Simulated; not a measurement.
# Tl4P2O8, PBEsol: a self-consistent calculation at fixed positions

Program: an electronic-structure code (development build), plane waves with its own PAW datasets. The cell is a known structure type with other elements put in, at an estimated volume. It was generated, and needn't be a real material.

## Input

Lengths are in Å, energies in eV and positions fractional. Keys for the starting density, mixing and convergence are left out.

```yaml
crystal:
  lattice:
    - [6.315926, 0.0, 0.0]
    - [-3.157963, 5.469757, 0.0]
    - [0.0, 0.0, 8.167563]
  atoms:
    - { symbol: Tl, position: [0.0, 0.0, 0.0] }
    - { symbol: Tl, position: [0.0, 0.0, 0.5] }
    - { symbol: Tl, position: [0.66667, 0.33333, 0.17374] }
    - { symbol: Tl, position: [0.33333, 0.66667, 0.82626] }
    - { symbol: P, position: [0.66667, 0.33333, 0.6878] }
    - { symbol: P, position: [0.33333, 0.66667, 0.3122] }
    - { symbol: O, position: [0.66667, 0.33333, 0.478] }
    - { symbol: O, position: [0.33333, 0.66667, 0.522] }
    - { symbol: O, position: [0.1852, 0.8148, 0.235] }
    - { symbol: O, position: [0.1852, 0.3704, 0.235] }
    - { symbol: O, position: [0.6296, 0.8148, 0.235] }
    - { symbol: O, position: [0.8148, 0.1852, 0.765] }
    - { symbol: O, position: [0.3704, 0.1852, 0.765] }
    - { symbol: O, position: [0.8148, 0.6296, 0.765] }
kpoints:
  mp_grid: { grid: [4, 4, 3], shift: [0.0, 0.0, 0.5] }
magnetization:
  spin_polarized: false
scf:
  occupations: { method: fermi_dirac }
  lower_state_search: "off"
hamiltonian:
  pseudopotentials: { kind: paw }
  xc: pbesol
basis:
  ecutwfc: 420
```

## Result

- Free energy: -51144.5897 eV per cell, -3653.1850 eV per atom (its zero depends on the PAW datasets)
- Energy extrapolated to zero smearing: -51144.4203 eV per cell
- Valence electrons: 110
- k-points at the start of the run: 9
- Spin: not polarised

Electrons near each atom are the smooth valence density's integral over a sphere (radii in Å: Tl 1.40, P 1.39, O 0.95). The spheres may overlap, only waves up to 11 Å⁻¹ are summed, and the values aren't ionic charges.

| Atom | Electrons |
|---|---|
| Tl 1 | 11.07 |
| Tl 2 | 11.00 |
| Tl 3 | 11.09 |
| Tl 4 | 11.09 |
| P 5 | 6.48 |
| P 6 | 6.48 |
| O 7 | 5.57 |
| O 8 | 5.57 |
| O 9 | 5.54 |
| O 10 | 5.54 |
| O 11 | 5.54 |
| O 12 | 5.54 |
| O 13 | 5.54 |
| O 14 | 5.54 |

Long-wave Fourier components of the smooth valence density, as its integral over the cell times exp(-iG·r), in electrons:

| h k l | d, Å | Re | Im |
|---|---|---|---|
| 0 0 1 | 8.168 | -0.72 | 0.00 |
| 0 1 0 | 5.470 | 2.56 | 0.00 |
| 1 0 0 | 5.470 | 2.56 | 0.00 |
| 1 -1 0 | 5.470 | 2.56 | 0.00 |
| 0 1 1 | 4.545 | 2.57 | 0.00 |
| 0 1 -1 | 4.545 | 1.62 | 0.00 |
| 1 0 1 | 4.545 | 1.62 | 0.00 |
| 1 0 -1 | 4.545 | 2.57 | 0.00 |
| 1 -1 1 | 4.545 | 2.57 | 0.00 |
| 1 -1 -1 | 4.545 | 1.62 | 0.00 |
| 0 0 2 | 4.084 | -16.4 | 0.00 |
| 0 1 2 | 3.272 | 6.35 | 0.00 |
| 0 1 -2 | 3.272 | 23.7 | 0.00 |
| 1 0 2 | 3.272 | 23.7 | 0.00 |

This state isn't known to be the ground state.
